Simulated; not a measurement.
# I4C12N4H8, revPBE: a self-consistent calculation at fixed positions

Program: an electronic-structure code (development build), plane waves with its own PAW datasets. The cell is disordered. It was generated, and needn't be a real material.

## Input

Lengths are in Å, energies in eV and positions fractional. Keys for the starting density, mixing and convergence are left out.

```yaml
crystal:
  lattice:
    - [7.353141, -0.316542, -0.524556]
    - [0.312014, 6.815532, -0.175725]
    - [0.315748, 0.562503, 8.979923]
  atoms:
    - { symbol: I, position: [0.593473, 0.393375, 0.557585] }
    - { symbol: I, position: [0.913727, 0.815045, 0.74323] }
    - { symbol: I, position: [0.975578, 0.393423, 0.338958] }
    - { symbol: I, position: [0.863156, 0.119572, 0.03582] }
    - { symbol: C, position: [0.417213, 0.002284, 0.501582] }
    - { symbol: C, position: [0.519818, 0.013349, 0.188765] }
    - { symbol: C, position: [0.305293, 0.715111, 0.179387] }
    - { symbol: C, position: [0.374692, 0.724156, 0.739837] }
    - { symbol: "N", position: [0.70744, 0.621003, 0.155132] }
    - { symbol: "N", position: [0.98536, 0.334996, 0.6703] }
    - { symbol: "N", position: [0.003835, 0.677713, 0.055516] }
    - { symbol: "N", position: [0.253923, 0.012905, 0.01729] }
    - { symbol: C, position: [0.519908, 0.053205, 0.766171] }
    - { symbol: C, position: [0.383369, 0.42534, 0.031465] }
    - { symbol: C, position: [0.621363, 0.769356, 0.382327] }
    - { symbol: C, position: [0.524923, 0.80232, 0.972566] }
    - { symbol: H, position: [0.615365, 0.332708, 0.162838] }
    - { symbol: H, position: [0.181791, 0.255136, 0.136763] }
    - { symbol: H, position: [0.101938, 0.52452, 0.877339] }
    - { symbol: H, position: [0.426641, 0.226102, 0.330469] }
    - { symbol: C, position: [0.29769, 0.335854, 0.773448] }
    - { symbol: C, position: [0.084794, 0.014253, 0.486748] }
    - { symbol: C, position: [0.174405, 0.645352, 0.53715] }
    - { symbol: C, position: [0.929928, 0.828214, 0.28978] }
    - { symbol: H, position: [0.742835, 0.367314, 0.827533] }
    - { symbol: H, position: [0.747011, 0.578919, 0.931646] }
    - { symbol: H, position: [0.596665, 0.797531, 0.610742] }
    - { symbol: H, position: [0.542803, 0.502008, 0.844197] }
kpoints:
  mp_grid: { grid: [3, 3, 2], shift: [0.5, 0.0, 0.5] }
magnetization:
  spin_polarized: false
scf:
  occupations: { method: fermi_dirac }
  lower_state_search: "off"
hamiltonian:
  pseudopotentials: { kind: paw }
  xc: revpbe
basis:
  ecutwfc: 420
```

## Result

- Free energy: -34670.1044 eV per cell, -1238.2180 eV per atom (its zero depends on the PAW datasets)
- Energy extrapolated to zero smearing: -34669.7867 eV per cell
- Valence electrons: 144
- k-points at the start of the run: 9
- Spin: not polarised

Electrons near each atom are the smooth valence density's integral over a sphere (radii in Å: I 1.40, C 1.06, N 1.02, H 0.66). The spheres may overlap, only waves up to 11 Å⁻¹ are summed, and the values aren't ionic charges.

| Atom | Electrons |
|---|---|
| I 1 | 14.84 |
| I 2 | 14.83 |
| I 3 | 14.81 |
| I 4 | 14.84 |
| C 5 | 2.91 |
| C 6 | 2.88 |
| C 7 | 2.84 |
| C 8 | 2.92 |
| N 9 | 4.13 |
| N 10 | 4.11 |
| N 11 | 4.11 |
| N 12 | 4.10 |
| C 13 | 2.89 |
| C 14 | 2.88 |
| C 15 | 2.91 |
| C 16 | 2.90 |
| H 17 | 0.43 |
| H 18 | 0.43 |
| H 19 | 0.41 |
| H 20 | 0.44 |
| C 21 | 2.87 |
| C 22 | 2.89 |
| C 23 | 2.87 |
| C 24 | 2.88 |
| H 25 | 0.44 |
| H 26 | 0.42 |
| H 27 | 0.44 |
| H 28 | 0.43 |

Long-wave Fourier components of the smooth valence density, as its integral over the cell times exp(-iG·r), in electrons:

| h k l | d, Å | Re | Im |
|---|---|---|---|
| 0 0 1 | 8.990 | -0.12 | 2.16 |
| 1 0 0 | 7.373 | 15.5 | 18.7 |
| 0 1 0 | 6.820 | -4.26 | -0.79 |
| 1 0 -1 | 5.813 | 5.52 | 7.18 |
| 1 0 1 | 5.595 | 6.84 | -5.23 |
| 0 1 1 | 5.537 | 11.7 | 10.4 |
| 0 1 -1 | 5.335 | 26.7 | 0.86 |
| 1 1 0 | 5.022 | 5.60 | 0.27 |
| 1 -1 0 | 4.992 | -0.43 | -2.25 |
| 0 0 2 | 4.495 | 4.37 | -13.3 |
| 1 -1 -1 | 4.468 | -7.35 | 0.14 |
| 1 1 1 | 4.388 | -14.7 | 12.9 |
| 1 1 -1 | 4.380 | 21.3 | -1.99 |
| 1 -1 1 | 4.266 | 15.2 | 29.0 |

This state isn't known to be the ground state.
